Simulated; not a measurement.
# Ba2Zn2S2O2, a composed functional: a self-consistent calculation at fixed positions

Program: an electronic-structure code (development build), plane waves with its own PAW datasets. The cell is strained, with displaced atoms. It was generated, and needn't be a real material.

## Input

Lengths are in Å, energies in eV and positions fractional. Keys for the starting density, mixing and convergence are left out.

```yaml
crystal:
  lattice:
    - [3.969328, -0.026925, 0.018082]
    - [2.028342, -6.44059, 0.005002]
    - [-0.027921, -0.003844, -6.047197]
  atoms:
    - { symbol: Ba, position: [0.422849, 0.233114, 0.755524] }
    - { symbol: Ba, position: [0.60514, 0.784656, 0.239256] }
    - { symbol: Zn, position: [0.119911, 0.79604, 0.756666] }
    - { symbol: Zn, position: [0.870014, 0.200862, 0.246316] }
    - { symbol: S, position: [0.676674, 0.619558, 0.738822] }
    - { symbol: S, position: [0.315948, 0.370467, 0.234045] }
    - { symbol: O, position: [0.998741, 0.99457, 0.979793] }
    - { symbol: O, position: [0.036999, 0.980568, 0.483227] }
kpoints:
  mp_grid: { grid: [5, 3, 3], shift: [0.0, 0.5, 0.0] }
magnetization:
  spin_polarized: false
scf:
  occupations: { method: fermi_dirac }
  lower_state_search: "off"
hamiltonian:
  pseudopotentials: { kind: paw }
  xc: { exchange: r2scan, correlation: pbe }
basis:
  ecutwfc: 500
```

## Result

- Free energy: -21538.0070 eV per cell, -2692.2509 eV per atom (its zero depends on the PAW datasets)
- Energy extrapolated to zero smearing: -21538.0070 eV per cell
- Valence electrons: 68
- k-points at the start of the run: 23
- Spin: not polarised

Electrons near each atom are the smooth valence density's integral over a sphere (radii in Å: Ba 1.40, Zn 1.40, S 1.32, O 0.95). The spheres may overlap, only waves up to 11 Å⁻¹ are summed, and the values aren't ionic charges.

| Atom | Electrons |
|---|---|
| Ba 1 | 7.37 |
| Ba 2 | 7.38 |
| Zn 3 | 11.89 |
| Zn 4 | 11.63 |
| S 5 | 5.54 |
| S 6 | 5.54 |
| O 7 | 5.72 |
| O 8 | 5.68 |

Long-wave Fourier components of the smooth valence density, as the integral over the cell of the density times exp(-iG·r), in electrons:

| h k l | d, Å | Re | Im |
|---|---|---|---|
| 0 1 0 | 6.427 | 13.1 | 0.63 |
| 0 0 1 | 6.047 | 1.56 | 0.15 |
| 0 1 1 | 4.407 | -13.2 | -1.55 |
| 0 1 -1 | 4.401 | 13.7 | 0.28 |
| 1 1 0 | 3.807 | 17.8 | 1.14 |
| 1 0 0 | 3.778 | 12.1 | -0.08 |
| 1 1 -1 | 3.234 | 8.35 | 0.36 |
| 1 0 -1 | 3.217 | -10.7 | 0.67 |
| 0 2 0 | 3.213 | -12.2 | 2.01 |
| 1 1 1 | 3.209 | -7.98 | 2.14 |
| 1 0 1 | 3.191 | 11.0 | 0.68 |
| 0 0 2 | 3.023 | -20.0 | 1.32 |
| 1 2 0 | 2.932 | 14.7 | -0.16 |
| 1 -1 0 | 2.892 | 8.34 | -1.99 |

This state isn't known to be the ground state.
